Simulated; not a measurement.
# Sc5YIr2C8, a composed functional: a self-consistent calculation at fixed positions

Program: an electronic-structure code (development build), plane waves with its own PAW datasets. The cell is a crystal's, with a point defect. It was generated, and needn't be a real material.

## Input

Lengths are in Å, energies in eV and positions fractional. Keys for the starting density, mixing and convergence are left out.

```yaml
crystal:
  lattice:
    - [0.253299, 4.468344, -0.029869]
    - [7.036095, -1.872381, 0.010041]
    - [1.921088, 0.139412, -6.605393]
  atoms:
    - { symbol: Sc, position: [0.495272, 0.00425, 0.993069] }
    - { symbol: Sc, position: [0.491646, 0.988214, 0.510601] }
    - { symbol: Sc, position: [0.177979, 0.377955, 0.88588] }
    - { symbol: Sc, position: [0.819026, 0.623821, 0.094251] }
    - { symbol: "Y", position: [0.186324, 0.367795, 0.407127] }
    - { symbol: Sc, position: [0.7918, 0.608811, 0.590668] }
    - { symbol: Ir, position: [0.993688, 0.987063, 0.74164] }
    - { symbol: Ir, position: [0.992447, 0.989018, 0.243748] }
    - { symbol: C, position: [0.788428, 0.245527, 0.690623] }
    - { symbol: C, position: [0.508691, 0.739975, 0.295994] }
    - { symbol: C, position: [0.207213, 0.745301, 0.313428] }
    - { symbol: C, position: [0.490489, 0.252879, 0.691484] }
    - { symbol: C, position: [0.525211, 0.747612, 0.813284] }
    - { symbol: C, position: [0.776311, 0.254083, 0.174764] }
    - { symbol: C, position: [0.468659, 0.249256, 0.183533] }
    - { symbol: C, position: [0.185316, 0.723558, 0.825246] }
kpoints:
  mp_grid: { grid: [4, 3, 3], shift: [0.0, 0.5, 0.0] }
magnetization:
  spin_polarized: false
scf:
  occupations: { method: fermi_dirac }
  lower_state_search: "off"
hamiltonian:
  pseudopotentials: { kind: paw }
  xc: { exchange: { slater: 0.62, b88: 0.38 }, correlation: pbe }
basis:
  ecutwfc: 420
```

## Result

- Free energy: -39640.0608 eV per cell, -2477.5038 eV per atom (its zero depends on the PAW datasets)
- Energy extrapolated to zero smearing: -39639.9378 eV per cell
- Valence electrons: 132
- k-points at the start of the run: 19
- Spin: not polarised

Electrons near each atom are the smooth valence density's integral over a sphere (radii in Å: Sc 1.40, Y 1.40, Ir 1.40, C 1.06). The spheres may overlap, only waves up to 11 Å⁻¹ are summed, and the values aren't ionic charges.

| Atom | Electrons |
|---|---|
| Sc 1 | 9.80 |
| Sc 2 | 9.76 |
| Sc 3 | 9.64 |
| Sc 4 | 9.69 |
| Y 5 | 9.11 |
| Sc 6 | 9.61 |
| Ir 7 | 16.03 |
| Ir 8 | 15.99 |
| C 9 | 4.20 |
| C 10 | 4.08 |
| C 11 | 4.15 |
| C 12 | 4.14 |
| C 13 | 3.87 |
| C 14 | 4.06 |
| C 15 | 4.06 |
| C 16 | 3.91 |

Long-wave Fourier components of the smooth valence density, as its integral over the cell times exp(-iG·r), in electrons:

| h k l | d, Å | Re | Im |
|---|---|---|---|
| 0 1 0 | 6.850 | 21.1 | 2.02 |
| 0 0 1 | 6.604 | 0.37 | 2.07 |
| 0 1 1 | 5.594 | 1.44 | -0.32 |
| 1 0 0 | 4.361 | 12.9 | 1.63 |
| 0 1 -1 | 4.206 | -1.45 | 0.49 |
| 1 -1 0 | 4.114 | 11.1 | -1.92 |
| 1 0 1 | 3.821 | 1.05 | -0.36 |
| 1 -1 -1 | 3.609 | 0.09 | 0.46 |
| 1 0 -1 | 3.481 | 0.63 | 0.02 |
| 0 2 1 | 3.458 | -2.57 | 0.55 |
| 0 2 0 | 3.425 | 16.4 | 1.78 |
| 1 -1 1 | 3.385 | -2.76 | -0.85 |
| 0 1 2 | 3.362 | -11.0 | -2.25 |
| 1 1 0 | 3.357 | -7.53 | 0.70 |

This state isn't known to be the ground state.
